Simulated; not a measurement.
# Pt2Sn2Hf2, PBE: a self-consistent calculation at fixed positions

Program: an electronic-structure code (development build), plane waves with its own PAW datasets. The cell is a known structure type with other elements put in, at an estimated volume, with no exact symmetry. It was generated, and needn't be a real material.

## Input

Lengths are in Å, energies in eV and positions fractional. Keys for the starting density, mixing and convergence are left out.

```yaml
crystal:
  lattice:
    - [-3.14597636, 0.04307749, 3.04226878]
    - [3.35034336, -0.13677899, 3.24663579]
    - [-0.17985647, 6.45323211, -0.0937015]
  atoms:
    - { symbol: Pt, position: [0.018104, 0.988784, 0.496784] }
    - { symbol: Pt, position: [0.486546, 0.492559, 0.00089] }
    - { symbol: Sn, position: [0.00952, 0.987411, 0.00453] }
    - { symbol: Sn, position: [0.494485, 0.490917, 0.503233] }
    - { symbol: Hf, position: [0.964719, 0.504981, 0.225189] }
    - { symbol: Hf, position: [0.478232, 0.995035, 0.745284] }
kpoints:
  mp_grid: { grid: [4, 4, 3], shift: [0.5, 0.0, 0.0] }
magnetization:
  spin_polarized: false
scf:
  occupations: { method: fermi_dirac }
  lower_state_search: "off"
hamiltonian:
  pseudopotentials: { kind: paw }
  xc: pbe
basis:
  ecutwfc: 420
```

## Result

- Free energy: -68538.0354 eV per cell, -11423.0059 eV per atom (its zero depends on the PAW datasets)
- Energy extrapolated to zero smearing: -68537.9703 eV per cell
- Valence electrons: 116
- k-points at the start of the run: 24
- Spin: not polarised

Electrons near each atom are the smooth valence density's integral over a sphere (radii in Å: Pt 1.40, Sn 1.40, Hf 1.40). The spheres may overlap, only waves up to 11 Å⁻¹ are summed, and the values aren't ionic charges.

| Atom | Electrons |
|---|---|
| Pt 1 | 16.98 |
| Pt 2 | 17.06 |
| Sn 3 | 12.52 |
| Sn 4 | 12.42 |
| Hf 5 | 24.24 |
| Hf 6 | 24.20 |

Long-wave Fourier components of the smooth valence density, as the integral over the cell of the density times exp(-iG·r), in electrons:

| h k l | d, Å | Re | Im |
|---|---|---|---|
| 0 0 1 | 6.444 | 2.95 | -0.24 |
| 0 1 0 | 4.657 | -0.03 | 1.93 |
| 1 0 0 | 4.373 | -0.35 | -2.02 |
| 0 1 -1 | 3.884 | -10.4 | -39.2 |
| 0 1 1 | 3.673 | -10.0 | 37.9 |
| 1 0 1 | 3.649 | 4.05 | -37.6 |
| 1 0 -1 | 3.589 | -9.57 | 39.0 |
| 1 -1 0 | 3.240 | 4.46 | -9.66 |
| 0 0 2 | 3.222 | 4.88 | -7.23 |
| 1 1 0 | 3.139 | 4.18 | -4.50 |
| 1 -1 1 | 2.959 | -4.48 | -0.15 |
| 1 1 -1 | 2.852 | -1.79 | 1.43 |
| 1 -1 -1 | 2.833 | 0.51 | 1.72 |
| 1 1 1 | 2.793 | -2.39 | 0.25 |

This state isn't known to be the ground state.
